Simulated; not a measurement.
# Pd5Sr, LDA: a self-consistent calculation at fixed positions

Program: an electronic-structure code (development build), plane waves with its own PAW datasets. The cell is strained, with displaced atoms. It was generated, and needn't be a real material.

## Input

Lengths are in Å, energies in eV and positions fractional. Keys for the starting density, mixing and convergence are left out.

```yaml
crystal:
  lattice:
    - [2.72664, 4.656087, 0.016393]
    - [-2.715269, 4.649521, 0.082224]
    - [-0.053726, 0.046467, 4.392328]
  atoms:
    - { symbol: Pd, position: [0.337438, 0.325147, 0.002608], spin: 1.0 }
    - { symbol: Pd, position: [0.657836, 0.673007, 0.002431], spin: 1.0 }
    - { symbol: Pd, position: [0.503394, 0.504498, 0.499727], spin: 1.0 }
    - { symbol: Pd, position: [0.515391, 0.996019, 0.497821], spin: 1.0 }
    - { symbol: Pd, position: [0.995113, 0.495598, 0.48219], spin: 1.0 }
    - { symbol: Sr, position: [0.012715, 0.00245, 0.996765] }
kpoints:
  mp_grid: { grid: [4, 4, 4], shift: [0.5, 0.0, 0.0] }
magnetization:
  spin_polarized: true
scf:
  occupations: { method: fermi_dirac }
hamiltonian:
  pseudopotentials: { kind: paw }
  xc: lda
basis:
  ecutwfc: 420
```

## Result

- Free energy: -37669.2566 eV per cell, -6278.2094 eV per atom (its zero depends on the PAW datasets)
- Energy extrapolated to zero smearing: -37669.1739 eV per cell
- Valence electrons: 100
- k-points at the start of the run: 32
- Spin: collinear, with every site's spin moment under 0.01 μB

Electrons near each atom are the smooth valence density's integral over a sphere (radii in Å: Pd 1.40, Sr 1.40). The spheres may overlap, only waves up to 11 Å⁻¹ are summed, and the values aren't ionic charges.

| Atom | Electrons |
|---|---|
| Pd 1 | 17.32 |
| Pd 2 | 17.35 |
| Pd 3 | 17.36 |
| Pd 4 | 17.36 |
| Pd 5 | 17.34 |
| Sr 6 | 8.08 |

Long-wave Fourier components of the smooth valence density, as its integral over the cell times exp(-iG·r), in electrons:

| h k l | d, Å | Re | Im |
|---|---|---|---|
| 1 0 0 | 4.702 | -23.9 | 1.42 |
| 0 1 0 | 4.691 | -21.7 | 0.19 |
| 1 1 0 | 4.652 | -23.0 | -1.51 |
| 0 0 1 | 4.391 | -7.74 | -2.17 |
| 0 1 1 | 3.257 | 5.92 | 1.05 |
| 1 1 1 | 3.227 | 4.70 | 1.52 |
| 1 0 -1 | 3.226 | 4.10 | -1.55 |
| 1 0 1 | 3.193 | 4.15 | -3.27 |
| 1 1 -1 | 3.160 | 4.69 | -2.07 |
| 0 1 -1 | 3.156 | 5.80 | -1.94 |
| 1 -1 0 | 2.720 | 14.6 | 1.27 |
| 2 1 0 | 2.698 | 14.3 | -1.89 |
| 1 2 0 | 2.691 | 14.4 | 2.34 |
| 2 0 0 | 2.351 | 22.6 | -2.31 |

This state isn't known to be the ground state.
